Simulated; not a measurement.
# RbZn4P3Ge3Te3, PBE: a self-consistent calculation at fixed positions

Program: an electronic-structure code (development build), plane waves with its own PAW datasets. The cell is a stack of two films. It was generated, and needn't be a real material.

## Input

Lengths are in Å, energies in eV and positions fractional. Keys for the starting density, mixing and convergence are left out.

```yaml
crystal:
  lattice:
    - [4.136896, -0.045277, 0.019872]
    - [0.045277, -4.285928, -0.038425]
    - [0.093242, 0.180297, 19.215944]
  atoms:
    - { symbol: Rb, position: [0.908787, 0.020415, 0.443256] }
    - { symbol: Zn, position: [0.40888, 0.021661, 0.271685] }
    - { symbol: Zn, position: [0.902674, 0.508475, 0.275078] }
    - { symbol: Zn, position: [0.440839, 0.024278, 0.117975] }
    - { symbol: Zn, position: [0.911159, 0.538993, 0.118242] }
    - { symbol: P, position: [0.402792, 0.535765, 0.333799] }
    - { symbol: P, position: [0.407846, 0.51903, 0.053524] }
    - { symbol: P, position: [0.915325, 0.038938, 0.193441] }
    - { symbol: Ge, position: [0.444172, 0.761765, 0.593323] }
    - { symbol: Ge, position: [0.930786, 0.264774, 0.754111] }
    - { symbol: Ge, position: [0.421004, 0.759726, 0.910041] }
    - { symbol: Te, position: [0.929427, 0.260053, 0.593653] }
    - { symbol: Te, position: [0.441611, 0.767279, 0.756099] }
    - { symbol: Te, position: [0.92562, 0.269773, 0.914304] }
kpoints:
  mp_grid: { grid: [4, 4, 1], shift: [0.0, 0.0, 0.0] }
magnetization:
  spin_polarized: false
scf:
  occupations: { method: fermi_dirac }
  lower_state_search: "off"
hamiltonian:
  pseudopotentials: { kind: paw }
  xc: pbe
basis:
  ecutwfc: 420
```

## Result

- Free energy: -52636.7738 eV per cell, -3759.7696 eV per atom (its zero depends on the PAW datasets)
- Energy extrapolated to zero smearing: -52636.7383 eV per cell
- Valence electrons: 162
- k-points at the start of the run: 10
- Spin: not polarised

Electrons near each atom are the smooth valence density's integral over a sphere (radii in Å: Rb 1.40, Zn 1.40, P 1.39, Ge 1.40, Te 1.40). The spheres may overlap, only waves up to 11 Å⁻¹ are summed, and the values aren't ionic charges.

| Atom | Electrons |
|---|---|
| Rb 1 | 7.50 |
| Zn 2 | 11.30 |
| Zn 3 | 11.38 |
| Zn 4 | 11.30 |
| Zn 5 | 11.33 |
| P 6 | 4.59 |
| P 7 | 4.49 |
| P 8 | 4.68 |
| Ge 9 | 12.57 |
| Ge 10 | 12.57 |
| Ge 11 | 12.54 |
| Te 12 | 14.14 |
| Te 13 | 14.06 |
| Te 14 | 14.03 |

Long-wave Fourier components of the smooth valence density, as its integral over the cell times exp(-iG·r), in electrons:

| h k l | d, Å | Re | Im |
|---|---|---|---|
| 0 0 1 | 19.213 | 11.2 | 8.47 |
| 0 0 2 | 9.606 | -20.5 | -11.8 |
| 0 0 3 | 6.404 | -4.42 | 20.7 |
| 0 0 4 | 4.803 | -10.2 | -12.5 |
| 0 1 0 | 4.285 | 2.25 | -1.07 |
| 0 1 -1 | 4.198 | -5.50 | 2.53 |
| 0 1 1 | 4.165 | -6.58 | -0.04 |
| 1 0 0 | 4.136 | 1.40 | 4.86 |
| 1 0 1 | 4.052 | -4.15 | -3.84 |
| 1 0 -1 | 4.035 | -5.69 | -2.06 |
| 0 1 -2 | 3.940 | 0.63 | -0.43 |
| 0 1 2 | 3.886 | 0.72 | -0.71 |
| 0 0 5 | 3.843 | -21.6 | 25.8 |
| 1 0 2 | 3.813 | 4.55 | 2.59 |

This state isn't known to be the ground state.
